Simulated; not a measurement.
# Pd2H8Rb4, PBE: a self-consistent calculation at fixed positions

Program: an electronic-structure code (development build), plane waves with its own PAW datasets. The cell matches entry 1539873 of the Crystallography Open Database, at 1.017 times its volume per atom.

## Input

Lengths are in Å, energies in eV and positions fractional. Keys for the starting density, mixing and convergence are left out.

```yaml
crystal:
  lattice:
    - [5.86047, 0.0, 0.0]
    - [0.0, 5.86047, 0.0]
    - [0.0, 0.0, 8.543795]
  atoms:
    - { symbol: Pd, position: [0.0, 0.0, 0.0] }
    - { symbol: Pd, position: [0.5, 0.5, 0.5] }
    - { symbol: H, position: [0.2023, 0.2023, 0.0] }
    - { symbol: H, position: [0.2977, 0.7023, 0.5] }
    - { symbol: H, position: [0.7977, 0.7977, 0.0] }
    - { symbol: H, position: [0.7023, 0.2977, 0.5] }
    - { symbol: H, position: [0.0, 0.0, 0.1971] }
    - { symbol: H, position: [0.5, 0.5, 0.6971] }
    - { symbol: H, position: [0.5, 0.5, 0.3029] }
    - { symbol: H, position: [0.0, 0.0, 0.8029] }
    - { symbol: Rb, position: [0.0, 0.5, 0.25] }
    - { symbol: Rb, position: [0.0, 0.5, 0.75] }
    - { symbol: Rb, position: [0.5, 0.0, 0.25] }
    - { symbol: Rb, position: [0.5, 0.0, 0.75] }
kpoints:
  mp_grid: { grid: [3, 3, 2], shift: [0.5, 0.5, 0.0] }
magnetization:
  spin_polarized: false
scf:
  occupations: { method: fermi_dirac }
  lower_state_search: "off"
hamiltonian:
  pseudopotentials: { kind: paw }
  xc: pbe
basis:
  ecutwfc: 420
```

## Result

- Free energy: -27146.0255 eV per cell, -1939.0018 eV per atom (its zero depends on the PAW datasets)
- Energy extrapolated to zero smearing: -27146.0255 eV per cell
- Valence electrons: 80
- k-points at the start of the run: 6
- Spin: not polarised

Electrons near each atom are the smooth valence density's integral over a sphere (radii in Å: Pd 1.40, H 0.66, Rb 1.40). The spheres may overlap, only waves up to 11 Å⁻¹ are summed, and the values aren't ionic charges.

| Atom | Electrons |
|---|---|
| Pd 1 | 17.59 |
| Pd 2 | 17.59 |
| H 3 | 0.67 |
| H 4 | 0.67 |
| H 5 | 0.67 |
| H 6 | 0.67 |
| H 7 | 0.67 |
| H 8 | 0.67 |
| H 9 | 0.67 |
| H 10 | 0.67 |
| Rb 11 | 7.46 |
| Rb 12 | 7.46 |
| Rb 13 | 7.46 |
| Rb 14 | 7.46 |

Long-wave Fourier components of the smooth valence density, as its integral over the cell times exp(-iG·r), in electrons:

| h k l | d, Å | Re | Im |
|---|---|---|---|
| 0 1 1 | 4.833 | 32.6 | 0.00 |
| 0 1 -1 | 4.833 | 32.6 | 0.00 |
| 1 0 1 | 4.833 | 32.6 | 0.00 |
| 1 0 -1 | 4.833 | 32.6 | 0.00 |
| 0 0 2 | 4.272 | 5.90 | 0.00 |
| 1 1 0 | 4.144 | 9.28 | 0.00 |
| 1 -1 0 | 4.144 | 9.28 | 0.00 |
| 1 1 1 | 3.728 | -3.22 | 0.00 |
| 1 1 -1 | 3.728 | -3.22 | 0.00 |
| 1 -1 1 | 3.728 | 3.22 | 0.00 |
| 1 -1 -1 | 3.728 | 3.22 | 0.00 |
| 1 1 2 | 2.974 | 37.5 | 0.00 |
| 1 1 -2 | 2.974 | 37.5 | 0.00 |
| 1 -1 2 | 2.974 | 37.5 | 0.00 |

This state isn't known to be the ground state.
